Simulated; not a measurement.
# Sr3H3Ge3Ga3, a composed functional: a self-consistent calculation at fixed positions

Program: an electronic-structure code (development build), plane waves with its own PAW datasets. The cell is a slab in vacuum. It was generated, and needn't be a real material.

## Input

Lengths are in Å, energies in eV and positions fractional. Keys for the starting density, mixing and convergence are left out.

```yaml
crystal:
  lattice:
    - [4.791648, 0.0, 0.0]
    - [0.374511, 4.375115, 0.0]
    - [0.0, 0.0, 26.76685503]
  atoms:
    - { symbol: Sr, position: [0.995939, 0.910044, 0.31755692] }
    - { symbol: Sr, position: [0.022094, 0.454264, 0.45073677] }
    - { symbol: Sr, position: [0.027203, 0.006209, 0.5893876] }
    - { symbol: H, position: [0.880198, 0.50297, 0.35718427] }
    - { symbol: H, position: [0.883239, 0.953494, 0.5042014] }
    - { symbol: H, position: [0.971168, 0.472459, 0.63889205] }
    - { symbol: Ge, position: [0.472128, 0.930436, 0.39539716] }
    - { symbol: Ge, position: [0.462664, 0.50249, 0.54603071] }
    - { symbol: Ge, position: [0.528246, 0.030392, 0.68244308] }
    - { symbol: Ga, position: [0.612852, 0.472932, 0.36229251] }
    - { symbol: Ga, position: [0.581089, 0.969003, 0.49407177] }
    - { symbol: Ga, position: [0.591606, 0.501403, 0.64182241] }
kpoints:
  mp_grid: { grid: [4, 4, 1], shift: [0.5, 0.0, 0.0] }
magnetization:
  spin_polarized: false
scf:
  occupations: { method: fermi_dirac }
  lower_state_search: "off"
hamiltonian:
  pseudopotentials: { kind: paw }
  xc: { exchange: rpbe, correlation: lyp }
efield:
  axis: 3
  dipole_correction: true
basis:
  ecutwfc: 420
```

## Result

- Free energy: -34966.8053 eV per cell, -2913.9004 eV per atom (its zero depends on the PAW datasets)
- Energy extrapolated to zero smearing: -34966.7200 eV per cell
- Valence electrons: 114
- k-points at the start of the run: 8
- Spin: not polarised

Electrons near each atom are the smooth valence density's integral over a sphere (radii in Å: Sr 1.40, H 0.66, Ge 1.40, Ga 1.40). The spheres may overlap, only waves up to 11 Å⁻¹ are summed, and the values aren't ionic charges.

| Atom | Electrons |
|---|---|
| Sr 1 | 8.06 |
| Sr 2 | 8.03 |
| Sr 3 | 8.05 |
| H 4 | 0.90 |
| H 5 | 0.78 |
| H 6 | 0.65 |
| Ge 7 | 13.10 |
| Ge 8 | 12.96 |
| Ge 9 | 12.77 |
| Ga 10 | 12.69 |
| Ga 11 | 12.33 |
| Ga 12 | 12.15 |

Long-wave Fourier components of the smooth valence density, as the integral over the cell of the density times exp(-iG·r), in electrons:

| h k l | d, Å | Re | Im |
|---|---|---|---|
| 0 0 1 | 26.767 | -83.6 | 1.18 |
| 0 0 2 | 13.383 | 20.1 | 0.65 |
| 0 0 3 | 8.922 | 23.5 | -3.85 |
| 0 0 4 | 6.692 | -22.4 | 3.04 |
| 0 0 5 | 5.353 | -3.59 | 4.35 |
| 1 0 0 | 4.774 | -39.6 | 15.2 |
| 1 0 1 | 4.700 | 28.7 | -21.0 |
| 1 0 -1 | 4.700 | 29.7 | 1.92 |
| 1 0 2 | 4.497 | -7.33 | 4.03 |
| 1 0 -2 | 4.497 | -6.14 | -8.46 |
| 0 0 6 | 4.461 | 20.5 | -13.4 |
| 0 1 0 | 4.375 | 4.08 | 4.73 |
| 0 1 1 | 4.318 | 6.08 | -3.35 |
| 0 1 -1 | 4.318 | -6.62 | -4.11 |

This state isn't known to be the ground state.
